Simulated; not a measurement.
# Cs2PbCl6, a composed functional: a self-consistent calculation at fixed positions

Program: an electronic-structure code (development build), plane waves with its own PAW datasets. The cell is strained, with displaced atoms. It was generated, and needn't be a real material.

## Input

Lengths are in Å, energies in eV and positions fractional. Keys for the starting density, mixing and convergence are left out.

```yaml
crystal:
  lattice:
    - [0.018947, 5.075847, 5.08017]
    - [5.081836, 0.00515, 5.093967]
    - [5.092676, 5.100484, -0.00569]
  atoms:
    - { symbol: Cs, position: [0.219662, 0.255847, 0.288734] }
    - { symbol: Cs, position: [0.76001, 0.799314, 0.714553] }
    - { symbol: Pb, position: [0.009042, 0.998773, 0.01459] }
    - { symbol: Cl, position: [0.777003, 0.225105, 0.209172] }
    - { symbol: Cl, position: [0.267244, 0.732331, 0.24406] }
    - { symbol: Cl, position: [0.194328, 0.751064, 0.758741] }
    - { symbol: Cl, position: [0.712632, 0.21866, 0.773153] }
    - { symbol: Cl, position: [0.233776, 0.246266, 0.73142] }
    - { symbol: Cl, position: [0.752118, 0.729693, 0.237842] }
kpoints:
  mp_grid: { grid: [3, 3, 3], shift: [0.5, 0.0, 0.0] }
magnetization:
  spin_polarized: false
scf:
  occupations: { method: gaussian, width: 0.0211 }
  lower_state_search: "off"
hamiltonian:
  pseudopotentials: { kind: paw }
  xc: { exchange: r2scan, correlation: pbesol }
basis:
  ecutwfc: 500
```

## Result

- Free energy: -29859.7146 eV per cell, -3317.7461 eV per atom (its zero depends on the PAW datasets)
- Energy extrapolated to zero smearing: -29859.7146 eV per cell
- Valence electrons: 74
- k-points at the start of the run: 14
- Spin: not polarised

Electrons near each atom are the smooth valence density's integral over a sphere (radii in Å: Cs 1.40, Pb 1.40, Cl 1.28). The spheres may overlap, only waves up to 11 Å⁻¹ are summed, and the values aren't ionic charges.

| Atom | Electrons |
|---|---|
| Cs 1 | 6.71 |
| Cs 2 | 6.72 |
| Pb 3 | 12.13 |
| Cl 4 | 6.44 |
| Cl 5 | 6.24 |
| Cl 6 | 6.22 |
| Cl 7 | 6.24 |
| Cl 8 | 6.28 |
| Cl 9 | 6.22 |

Long-wave Fourier components of the smooth valence density, as the integral over the cell of the density times exp(-iG·r), in electrons:

| h k l | d, Å | Re | Im |
|---|---|---|---|
| 0 0 1 | 5.887 | 11.0 | -0.74 |
| 1 1 1 | 5.878 | 9.39 | -1.44 |
| 0 1 0 | 5.870 | 13.9 | 0.00 |
| 1 0 0 | 5.849 | 14.6 | -0.26 |
| 1 1 0 | 5.090 | 9.66 | 3.54 |
| 1 0 1 | 5.085 | 9.51 | 1.31 |
| 0 1 1 | 5.078 | 10.6 | 2.36 |
| 0 1 -1 | 3.604 | 7.46 | -2.22 |
| 1 1 2 | 3.604 | 7.79 | -4.45 |
| 1 2 1 | 3.598 | 7.80 | -6.25 |
| 1 0 -1 | 3.592 | 7.90 | 2.41 |
| 2 1 1 | 3.591 | 7.63 | -3.45 |
| 1 -1 0 | 3.583 | 8.27 | 1.73 |
| 1 0 2 | 3.074 | 9.01 | -1.72 |

This state isn't known to be the ground state.
